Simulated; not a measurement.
# Zr2Co6B4, PBE: a self-consistent calculation at fixed positions

Program: an electronic-structure code (development build), plane waves with its own PAW datasets. The cell is strained, with displaced atoms. It was generated, and needn't be a real material.

## Input

Lengths are in Å, energies in eV and positions fractional. Keys for the starting density, mixing and convergence are left out.

```yaml
crystal:
  lattice:
    - [2.518477, 4.261573, -0.05421]
    - [-2.452639, 4.223562, 0.054655]
    - [-0.136244, 0.000322, 6.01195]
  atoms:
    - { symbol: Zr, position: [0.986072, 0.967066, 0.988888] }
    - { symbol: Zr, position: [0.030487, 0.999387, 0.51978] }
    - { symbol: Co, position: [0.515526, 0.539682, 0.26339] }
    - { symbol: Co, position: [0.494713, 0.496957, 0.757362] }
    - { symbol: Co, position: [0.490787, 0.021771, 0.232162] }
    - { symbol: Co, position: [0.473408, 0.034504, 0.745196] }
    - { symbol: Co, position: [0.012325, 0.497817, 0.247429] }
    - { symbol: Co, position: [0.988541, 0.52855, 0.740843] }
    - { symbol: B, position: [0.373345, 0.299395, 0.00233] }
    - { symbol: B, position: [0.349619, 0.318889, 0.499056] }
    - { symbol: B, position: [0.675354, 0.671135, 0.000377] }
    - { symbol: B, position: [0.661574, 0.674645, 0.526203] }
kpoints:
  mp_grid: { grid: [4, 4, 3], shift: [0.0, 0.0, 0.5] }
magnetization:
  spin_polarized: false
scf:
  occupations: { method: fermi_dirac }
  lower_state_search: "off"
hamiltonian:
  pseudopotentials: { kind: paw }
  xc: pbe
basis:
  ecutwfc: 420
```

## Result

- Free energy: -39753.4067 eV per cell, -3312.7839 eV per atom (its zero depends on the PAW datasets)
- Energy extrapolated to zero smearing: -39753.2734 eV per cell
- Valence electrons: 138
- k-points at the start of the run: 26
- Spin: not polarised

Electrons near each atom are the smooth valence density's integral over a sphere (radii in Å: Zr 1.40, Co 1.39, B 1.15). The spheres may overlap, only waves up to 11 Å⁻¹ are summed, and the values aren't ionic charges.

| Atom | Electrons |
|---|---|
| Zr 1 | 10.12 |
| Zr 2 | 10.09 |
| Co 3 | 17.42 |
| Co 4 | 17.63 |
| Co 5 | 17.62 |
| Co 6 | 17.79 |
| Co 7 | 17.32 |
| Co 8 | 17.53 |
| B 9 | 3.35 |
| B 10 | 3.16 |
| B 11 | 3.09 |
| B 12 | 3.22 |

Long-wave Fourier components of the smooth valence density, as its integral over the cell times exp(-iG·r), in electrons:

| h k l | d, Å | Re | Im |
|---|---|---|---|
| 0 0 1 | 6.008 | 0.13 | 2.35 |
| 1 0 0 | 4.316 | -17.3 | -2.82 |
| 0 1 0 | 4.258 | -16.0 | 2.12 |
| 1 1 0 | 4.242 | -18.0 | 1.18 |
| 1 0 -1 | 3.571 | -2.20 | 0.81 |
| 0 1 1 | 3.539 | 3.88 | 1.69 |
| 1 1 1 | 3.466 | -6.43 | 5.80 |
| 1 1 -1 | 3.464 | 4.02 | 1.86 |
| 1 0 1 | 3.443 | -0.04 | 3.12 |
| 0 1 -1 | 3.412 | 0.50 | -0.13 |
| 0 0 2 | 3.004 | -58.1 | -3.35 |
| 1 0 -2 | 2.511 | 29.2 | 3.28 |
| 0 1 2 | 2.500 | 29.3 | -4.44 |
| 1 -1 0 | 2.483 | -8.63 | -8.52 |

This state isn't known to be the ground state.
